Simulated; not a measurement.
# Yb4Te4Au4, a composed functional: a self-consistent calculation at fixed positions

Program: an electronic-structure code (development build), plane waves with its own PAW datasets. The cell is a known structure type with other elements put in, then strained and with its atoms displaced. It was generated, and needn't be a real material.

## Input

Lengths are in Å, energies in eV and positions fractional. Keys for the starting density, mixing and convergence are left out.

```yaml
crystal:
  lattice:
    - [7.491224, -0.003589, -0.006446]
    - [-0.002124, 4.435332, 0.013757]
    - [-0.007716, 0.02783, 8.938341]
  atoms:
    - { symbol: Yb, position: [0.018587, 0.197001, 0.662927] }
    - { symbol: Yb, position: [0.473596, 0.726471, 0.188829] }
    - { symbol: Yb, position: [0.571132, 0.22565, 0.805611] }
    - { symbol: Yb, position: [0.959966, 0.778221, 0.308465] }
    - { symbol: Te, position: [0.132992, 0.229744, 0.038119] }
    - { symbol: Te, position: [0.344975, 0.727282, 0.547336] }
    - { symbol: Te, position: [0.65827, 0.240733, 0.426162] }
    - { symbol: Te, position: [0.86951, 0.743349, 0.928836] }
    - { symbol: Au, position: [0.244162, 0.253123, 0.354267] }
    - { symbol: Au, position: [0.296539, 0.750228, 0.870686] }
    - { symbol: Au, position: [0.780853, 0.255961, 0.132262] }
    - { symbol: Au, position: [0.726805, 0.804051, 0.615393] }
kpoints:
  mp_grid: { grid: [3, 4, 2], shift: [0.5, 0.5, 0.0] }
magnetization:
  spin_polarized: false
scf:
  occupations: { method: fermi_dirac }
  lower_state_search: "off"
hamiltonian:
  pseudopotentials: { kind: paw }
  xc: { exchange: b88, correlation: lyp }
basis:
  ecutwfc: 420
```

## Result

- Free energy: -135972.0463 eV per cell, -11331.0039 eV per atom (its zero depends on the PAW datasets)
- Energy extrapolated to zero smearing: -135971.8582 eV per cell
- Valence electrons: 236
- k-points at the start of the run: 12
- Spin: not polarised

Electrons near each atom are the smooth valence density's integral over a sphere (radii in Å: Yb 1.40, Te 1.40, Au 1.40). The spheres may overlap, only waves up to 11 Å⁻¹ are summed, and the values aren't ionic charges.

| Atom | Electrons |
|---|---|
| Yb 1 | 22.03 |
| Yb 2 | 22.00 |
| Yb 3 | 22.05 |
| Yb 4 | 22.06 |
| Te 5 | 14.17 |
| Te 6 | 14.17 |
| Te 7 | 14.26 |
| Te 8 | 14.18 |
| Au 9 | 17.93 |
| Au 10 | 17.90 |
| Au 11 | 18.00 |
| Au 12 | 18.04 |

Long-wave Fourier components of the smooth valence density, as its integral over the cell times exp(-iG·r), in electrons:

| h k l | d, Å | Re | Im |
|---|---|---|---|
| 0 0 1 | 8.938 | -3.25 | -3.45 |
| 1 0 0 | 7.491 | 1.62 | 9.10 |
| 1 0 -1 | 5.746 | 2.24 | 3.60 |
| 1 0 1 | 5.737 | -4.97 | -5.95 |
| 0 0 2 | 4.469 | -21.1 | 1.29 |
| 0 1 0 | 4.435 | 14.2 | -0.03 |
| 0 1 1 | 3.983 | 3.53 | 10.7 |
| 0 1 -1 | 3.963 | -16.1 | -9.15 |
| 1 0 -2 | 3.841 | -12.6 | -0.58 |
| 1 0 2 | 3.835 | 25.3 | -11.5 |
| 1 -1 0 | 3.818 | 3.14 | 17.1 |
| 1 1 0 | 3.815 | 16.4 | -3.81 |
| 2 0 0 | 3.746 | 1.09 | 4.41 |
| 1 -1 -1 | 3.519 | -10.7 | 3.75 |

This state isn't known to be the ground state.
